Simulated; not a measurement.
# N3O6CdCs, a composed functional: a self-consistent calculation at fixed positions

Program: an electronic-structure code (development build), plane waves with its own PAW datasets. The cell is a crystal's, with a point defect. It was generated, and needn't be a real material.

## Input

Lengths are in Å, energies in eV and positions fractional. Keys for the starting density, mixing and convergence are left out.

```yaml
crystal:
  lattice:
    - [3.970616, 2.435368, 3.266128]
    - [-3.947894, 2.430198, 3.241825]
    - [0.006883, -4.563418, 3.039164]
  atoms:
    - { symbol: "N", position: [0.035556, 0.094862, 0.477586] }
    - { symbol: "N", position: [0.485152, 0.034993, 0.088123] }
    - { symbol: O, position: [0.092669, 0.476522, 0.039264] }
    - { symbol: O, position: [0.862281, 0.989951, 0.61023] }
    - { symbol: O, position: [0.602771, 0.859103, 0.001096] }
    - { symbol: O, position: [0.011068, 0.618709, 0.865255] }
    - { symbol: Cd, position: [0.011853, 0.019648, 0.014053] }
    - { symbol: O, position: [0.240581, 0.076983, 0.57747] }
    - { symbol: "N", position: [0.562834, 0.251135, 0.069945] }
    - { symbol: O, position: [0.064654, 0.571681, 0.243284] }
    - { symbol: Cs, position: [0.570047, 0.559566, 0.560687] }
kpoints:
  mp_grid: { grid: [3, 3, 4], shift: [0.0, 0.0, 0.0] }
magnetization:
  spin_polarized: false
scf:
  occupations: { method: fermi_dirac }
  lower_state_search: "off"
hamiltonian:
  pseudopotentials: { kind: paw }
  xc: { exchange: { rpw86: 0.23, pbe: 0.77 }, correlation: lyp }
basis:
  ecutwfc: 420
```

## Result

- Free energy: -18500.2392 eV per cell, -1681.8399 eV per atom (its zero depends on the PAW datasets)
- Energy extrapolated to zero smearing: -18500.1620 eV per cell
- Valence electrons: 80
- k-points at the start of the run: 19
- Spin: not polarised

Electrons near each atom are the smooth valence density's integral over a sphere (radii in Å: N 1.02, O 0.95, Cd 1.40, Cs 1.40). The spheres may overlap, only waves up to 11 Å⁻¹ are summed, and the values aren't ionic charges.

| Atom | Electrons |
|---|---|
| N 1 | 5.47 |
| N 2 | 5.68 |
| O 3 | 6.20 |
| O 4 | 5.68 |
| O 5 | 5.91 |
| O 6 | 5.77 |
| Cd 7 | 18.47 |
| O 8 | 5.84 |
| N 9 | 4.97 |
| O 10 | 5.97 |
| Cs 11 | 6.68 |

Long-wave Fourier components of the smooth valence density, as its integral over the cell times exp(-iG·r), in electrons:

| h k l | d, Å | Re | Im |
|---|---|---|---|
| 1 0 0 | 5.683 | 21.8 | -1.64 |
| 0 1 0 | 5.651 | 18.7 | -0.25 |
| 0 0 1 | 5.475 | 20.3 | -0.61 |
| 1 1 0 | 4.057 | 3.90 | 2.61 |
| 1 0 -1 | 4.016 | 12.8 | 0.03 |
| 0 1 -1 | 4.013 | 10.7 | -1.08 |
| 1 -1 0 | 3.959 | 12.1 | 1.16 |
| 1 0 1 | 3.873 | 6.69 | 1.09 |
| 0 1 1 | 3.856 | 4.55 | 4.54 |
| 1 1 -1 | 3.348 | -6.01 | 6.19 |
| 1 -1 1 | 3.212 | -5.30 | 9.65 |
| 1 -1 -1 | 3.204 | -6.86 | -5.19 |
| 1 1 1 | 3.178 | -0.16 | 11.6 |
| 2 0 0 | 2.842 | 27.1 | -14.4 |

This state isn't known to be the ground state.
